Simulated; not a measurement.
# Fe3O8ClPb4, a composed functional: a self-consistent calculation at fixed positions

Program: an electronic-structure code (development build), plane waves with its own PAW datasets. The cell is a slab in vacuum. It was generated, and needn't be a real material.

## Input

Lengths are in Å, energies in eV and positions fractional. Keys for the starting density, mixing and convergence are left out.

```yaml
crystal:
  lattice:
    - [15.941931, 0.0, 0.0]
    - [0.221609, 4.054172, 0.0]
    - [0.0, 0.0, 19.43362961]
  atoms:
    - { symbol: Fe, position: [0.501195, 0.0507, 0.5487103] }
    - { symbol: O, position: [0.506367, 0.991632, 0.45344554] }
    - { symbol: O, position: [0.503383, 0.533909, 0.54950707] }
    - { symbol: Cl, position: [0.006821, 0.03097, 0.55417794] }
    - { symbol: Pb, position: [0.122939, 0.482421, 0.45082672] }
    - { symbol: Pb, position: [0.889235, 0.479312, 0.4430061] }
    - { symbol: Pb, position: [0.365508, 0.468461, 0.44530009] }
    - { symbol: Pb, position: [0.621363, 0.534255, 0.43762583] }
    - { symbol: Fe, position: [0.237843, 0.063639, 0.56261387] }
    - { symbol: Fe, position: [0.739307, 0.016575, 0.55103341] }
    - { symbol: O, position: [0.378372, 0.03343, 0.55368136] }
    - { symbol: O, position: [0.61429, 0.049231, 0.54667692] }
    - { symbol: O, position: [0.205053, 0.02267, 0.43738613] }
    - { symbol: O, position: [0.211825, 0.538789, 0.55468871] }
    - { symbol: O, position: [0.779843, 0.968441, 0.43852267] }
    - { symbol: O, position: [0.781975, 0.510064, 0.54719666] }
kpoints:
  mp_grid: { grid: [2, 5, 1], shift: [0.5, 0.0, 0.0] }
magnetization:
  spin_polarized: false
scf:
  occupations: { method: cold, width: 0.1794 }
  lower_state_search: "off"
hamiltonian:
  pseudopotentials: { kind: paw }
  xc: { exchange: rpbe, correlation: vwn5 }
efield:
  axis: 3
  dipole_correction: true
basis:
  ecutwfc: 420
```

## Result

- Free energy: -67327.7908 eV per cell, -4207.9869 eV per atom (its zero depends on the PAW datasets)
- Energy extrapolated to zero smearing: -67327.7709 eV per cell
- Valence electrons: 159
- k-points at the start of the run: 5
- Spin: not polarised

Electrons near each atom are the smooth valence density's integral over a sphere (radii in Å: Fe 1.40, O 0.95, Cl 1.28, Pb 1.40). The spheres may overlap, only waves up to 11 Å⁻¹ are summed, and the values aren't ionic charges.

| Atom | Electrons |
|---|---|
| Fe 1 | 16.29 |
| O 2 | 5.55 |
| O 3 | 5.52 |
| Cl 4 | 6.13 |
| Pb 5 | 11.85 |
| Pb 6 | 11.72 |
| Pb 7 | 11.66 |
| Pb 8 | 11.68 |
| Fe 9 | 15.09 |
| Fe 10 | 15.15 |
| O 11 | 5.48 |
| O 12 | 5.59 |
| O 13 | 5.51 |
| O 14 | 5.53 |
| O 15 | 5.44 |
| O 16 | 5.46 |

Long-wave Fourier components of the smooth valence density, as its integral over the cell times exp(-iG·r), in electrons:

| h k l | d, Å | Re | Im |
|---|---|---|---|
| 0 0 1 | 19.434 | -148 | 2.55 |
| 1 0 0 | 15.918 | -22.7 | -1.37 |
| 1 0 1 | 12.314 | 23.5 | -4.14 |
| 1 0 -1 | 12.314 | 19.6 | 6.16 |
| 0 0 2 | 9.717 | 117 | -5.72 |
| 1 0 2 | 8.294 | -21.2 | 9.78 |
| 1 0 -2 | 8.294 | -15.2 | -9.86 |
| 2 0 0 | 7.959 | -14.9 | -7.41 |
| 2 0 1 | 7.365 | 14.5 | 3.92 |
| 2 0 -1 | 7.365 | 12.3 | 9.90 |
| 0 0 3 | 6.478 | -74.0 | 9.59 |
| 2 0 2 | 6.157 | -11.3 | 0.06 |
| 2 0 -2 | 6.157 | -7.10 | -11.1 |
| 1 0 3 | 6.000 | 15.9 | -14.9 |

This state isn't known to be the ground state.
